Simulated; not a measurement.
# Cu4Er4Nb2Ni6, a composed functional: a self-consistent calculation at fixed positions

Program: an electronic-structure code (development build), plane waves with its own PAW datasets. The cell is a stack of two films. It was generated, and needn't be a real material.

## Input

Lengths are in Å, energies in eV and positions fractional. Keys for the starting density, mixing and convergence are left out.

```yaml
crystal:
  lattice:
    - [4.577112, -0.021838, 0.040208]
    - [0.017862, -3.720554, 0.0205]
    - [0.129683, -0.08084, 15.013875]
  atoms:
    - { symbol: Cu, position: [0.180119, 0.429014, 0.082237] }
    - { symbol: Cu, position: [0.653466, 0.441083, 0.219012] }
    - { symbol: Cu, position: [0.136876, 0.512009, 0.360474] }
    - { symbol: Cu, position: [0.673248, 0.456502, 0.51421] }
    - { symbol: Er, position: [0.629035, 0.943798, 0.089789] }
    - { symbol: Er, position: [0.165674, 0.99286, 0.219222] }
    - { symbol: Er, position: [0.60983, 0.01441, 0.365052] }
    - { symbol: Er, position: [0.146699, 0.924745, 0.524856] }
    - { symbol: Nb, position: [0.426393, 0.865113, 0.860408] }
    - { symbol: Nb, position: [0.074734, 0.358612, 0.665594] }
    - { symbol: Ni, position: [0.063329, 0.331954, 0.866732] }
    - { symbol: Ni, position: [0.42984, 0.878129, 0.674553] }
    - { symbol: Ni, position: [0.917207, 0.834416, 0.944723] }
    - { symbol: Ni, position: [0.853422, 0.889722, 0.769655] }
    - { symbol: Ni, position: [0.568595, 0.395511, 0.757308] }
    - { symbol: Ni, position: [0.569795, 0.384024, 0.94339] }
kpoints:
  mp_grid: { grid: [4, 5, 2], shift: [0.5, 0.5, 0.5] }
magnetization:
  spin_polarized: false
scf:
  occupations: { method: fermi_dirac }
  lower_state_search: "off"
hamiltonian:
  pseudopotentials: { kind: paw }
  xc:
    exchange: { pbe: { weight: 1.0, kappa: 0.721, mu: 0.2478 } }
    correlation: pbe
basis:
  ecutwfc: 420
```

## Result

- Free energy: -119247.9942 eV per cell, -7452.9996 eV per atom (its zero depends on the PAW datasets)
- Energy extrapolated to zero smearing: -119246.8812 eV per cell
- Valence electrons: 298
- k-points at the start of the run: 20
- Spin: not polarised

Electrons near each atom are the smooth valence density's integral over a sphere (radii in Å: Cu 1.40, Er 1.40, Nb 1.40, Ni 1.38). The spheres may overlap, only waves up to 11 Å⁻¹ are summed, and the values aren't ionic charges.

| Atom | Electrons |
|---|---|
| Cu 1 | 18.51 |
| Cu 2 | 18.69 |
| Cu 3 | 18.54 |
| Cu 4 | 18.43 |
| Er 5 | 20.29 |
| Er 6 | 20.27 |
| Er 7 | 20.15 |
| Er 8 | 20.24 |
| Nb 9 | 11.78 |
| Nb 10 | 11.46 |
| Ni 11 | 18.01 |
| Ni 12 | 17.97 |
| Ni 13 | 17.95 |
| Ni 14 | 18.14 |
| Ni 15 | 18.22 |
| Ni 16 | 18.08 |

Long-wave Fourier components of the smooth valence density, as its integral over the cell times exp(-iG·r), in electrons:

| h k l | d, Å | Re | Im |
|---|---|---|---|
| 0 0 1 | 15.011 | 17.9 | 11.3 |
| 0 0 2 | 7.506 | -13.3 | 12.3 |
| 0 0 3 | 5.004 | -12.2 | -2.32 |
| 1 0 0 | 4.576 | -10.7 | 7.59 |
| 1 0 1 | 4.399 | -7.62 | 11.4 |
| 1 0 -1 | 4.356 | 10.6 | 11.0 |
| 1 0 2 | 3.938 | -3.88 | 12.5 |
| 1 0 -2 | 3.878 | 23.7 | -10.9 |
| 0 0 4 | 3.753 | 3.66 | 5.88 |
| 0 1 0 | 3.720 | 2.39 | -2.78 |
| 0 1 1 | 3.620 | -11.4 | -7.34 |
| 0 1 -1 | 3.602 | 1.14 | -7.98 |
| 1 0 3 | 3.407 | -3.60 | 13.0 |
| 1 0 -3 | 3.348 | -22.2 | -24.0 |

This state isn't known to be the ground state.
